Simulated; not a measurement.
# Mn2C2O6, r2SCAN +U: a self-consistent calculation at fixed positions

Program: an electronic-structure code (development build), plane waves with its own PAW datasets. The cell is a slab in vacuum. It was generated, and needn't be a real material.

## Input

Lengths are in Å, energies in eV and positions fractional. Keys for the starting density, mixing and convergence are left out.

```yaml
crystal:
  lattice:
    - [5.8109, 0.0, 0.0]
    - [-0.019694, 4.696188, 0.0]
    - [0.0, 0.0, 12.317443]
  atoms:
    - { symbol: Mn, position: [0.970801, 0.938475, 0.024512] }
    - { symbol: Mn, position: [0.472782, 0.437537, 0.026289] }
    - { symbol: C, position: [0.536026, 0.930229, 0.17922] }
    - { symbol: C, position: [0.047107, 0.413772, 0.176405] }
    - { symbol: O, position: [0.573145, 0.204239, 0.179848] }
    - { symbol: O, position: [0.44928, 0.808099, 0.260562] }
    - { symbol: O, position: [0.648307, 0.842234, 0.106905] }
    - { symbol: O, position: [0.051377, 0.170085, 0.181286] }
    - { symbol: O, position: [0.105727, 0.565886, 0.099185] }
    - { symbol: O, position: [0.95868, 0.566371, 0.257373] }
kpoints:
  mp_grid: { grid: [3, 4, 1], shift: [0.0, 0.5, 0.0] }
magnetization:
  spin_polarized: false
scf:
  occupations: { method: fermi_dirac }
  lower_state_search: "off"
hamiltonian:
  pseudopotentials: { kind: paw }
  xc: r2scan
  hubbard:
    projectors: all-electron-ortho-atomic
    sites: [{ species: Mn, l: d, u: 3.55, j: 0.82 }]
basis:
  ecutwfc: 500
```

## Result

- Free energy: -11701.7828 eV per cell, -1170.1783 eV per atom (its zero depends on the PAW datasets)
- Energy extrapolated to zero smearing: -11701.6234 eV per cell
- Valence electrons: 74
- k-points at the start of the run: 6
- Spin: not polarised

Electrons near each atom are the smooth valence density's integral over a sphere (radii in Å: Mn 1.40, C 1.06, O 0.95). The spheres may overlap, only waves up to 11 Å⁻¹ are summed, and the values aren't ionic charges.

| Atom | Electrons |
|---|---|
| Mn 1 | 13.92 |
| Mn 2 | 13.79 |
| C 3 | 6.48 |
| C 4 | 6.64 |
| O 5 | 5.83 |
| O 6 | 5.84 |
| O 7 | 6.12 |
| O 8 | 6.13 |
| O 9 | 6.02 |
| O 10 | 5.70 |

Eigenvalues of the Hubbard occupation matrices (for one spin):

- Mn 1 3d: 0.05 0.06 0.84 0.97 0.98
- Mn 2 3d: 0.04 0.05 0.88 0.96 0.98

Long-wave Fourier components of the smooth valence density, as the integral over the cell of the density times exp(-iG·r), in electrons:

| h k l | d, Å | Re | Im |
|---|---|---|---|
| 0 0 1 | 12.317 | 45.5 | -41.5 |
| 0 0 2 | 6.159 | 5.91 | -31.8 |
| 1 0 0 | 5.811 | 1.37 | 1.38 |
| 1 0 1 | 5.255 | 2.03 | 0.49 |
| 1 0 -1 | 5.255 | 0.27 | 1.78 |
| 0 1 0 | 4.696 | -0.72 | 3.71 |
| 0 1 1 | 4.388 | 2.22 | 0.79 |
| 0 1 -1 | 4.388 | -1.88 | 0.19 |
| 1 0 2 | 4.226 | 1.92 | -0.90 |
| 1 0 -2 | 4.226 | -1.07 | 1.06 |
| 0 0 3 | 4.106 | 4.28 | -7.03 |
| 0 1 2 | 3.734 | -2.74 | -0.26 |
| 0 1 -2 | 3.734 | 1.47 | 2.22 |
| 1 -1 0 | 3.660 | 9.28 | 4.82 |

This state isn't known to be the ground state. Spin polarisation was switched off, and a magnetic state may lie much lower.
